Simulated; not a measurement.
# ZnHf, a composed functional: a self-consistent calculation at fixed positions

Program: an electronic-structure code (development build), plane waves with its own PAW datasets. The cell is a known structure type with other elements put in, at an estimated volume. It was generated, and needn't be a real material.

## Input

Lengths are in Å, energies in eV and positions fractional. Keys for the starting density, mixing and convergence are left out.

```yaml
crystal:
  lattice:
    - [3.433989, 0.0, 0.0]
    - [0.0, 3.433989, 0.0]
    - [0.0, 0.0, 3.433989]
  atoms:
    - { symbol: Zn, position: [0.0, 0.0, 0.0] }
    - { symbol: Hf, position: [0.5, 0.5, 0.5] }
kpoints:
  mp_grid: { grid: [3, 3, 3], shift: [0, 0, 0] }
magnetization:
  spin_polarized: false
scf:
  occupations: { method: gaussian, width: 0.1002 }
hamiltonian:
  pseudopotentials: { kind: paw }
  xc:
    exchange: hjs_pbesol
    correlation: pbesol
    exx: { coeff: 0.163, omega: 0.166 }
basis:
  ecutwfc: 420
```

## Result

The hybrid ran on the mesh above. Its free energy and density were then corrected to a 5×5×5 mesh, by adding the change that a PBEsol run showed between the two meshes.

- Free energy: -18907.1698 eV per cell, -9453.5849 eV per atom (its zero depends on the PAW datasets)
- Valence electrons: 38
- k-points at the start of the run: 4
- Spin: not polarised

Electrons near each atom are the smooth valence density's integral over a sphere (radii in Å: Zn 1.40, Hf 1.40). The spheres may overlap, only waves up to 11 Å⁻¹ are summed, and the values aren't ionic charges.

| Atom | Electrons |
|---|---|
| Zn 1 | 11.35 |
| Hf 2 | 23.72 |

Long-wave Fourier components of the smooth valence density, as its integral over the cell times exp(-iG·r), in electrons:

| h k l | d, Å | Re | Im |
|---|---|---|---|
| 0 0 1 | 3.434 | -9.68 | 0.00 |
| 0 1 0 | 3.434 | -9.68 | 0.00 |
| 1 0 0 | 3.434 | -9.68 | 0.00 |
| 0 1 1 | 2.428 | 22.1 | 0.00 |
| 0 1 -1 | 2.428 | 22.1 | 0.00 |
| 1 0 1 | 2.428 | 22.1 | 0.00 |
| 1 0 -1 | 2.428 | 22.1 | 0.00 |
| 1 1 0 | 2.428 | 22.1 | 0.00 |
| 1 -1 0 | 2.428 | 22.1 | 0.00 |
| 1 1 1 | 1.983 | -5.75 | 0.00 |
| 1 1 -1 | 1.983 | -5.75 | 0.00 |
| 1 -1 1 | 1.983 | -5.75 | 0.00 |
| 1 -1 -1 | 1.983 | -5.75 | 0.00 |
| 0 0 2 | 1.717 | 15.6 | 0.00 |

This state isn't known to be the ground state.
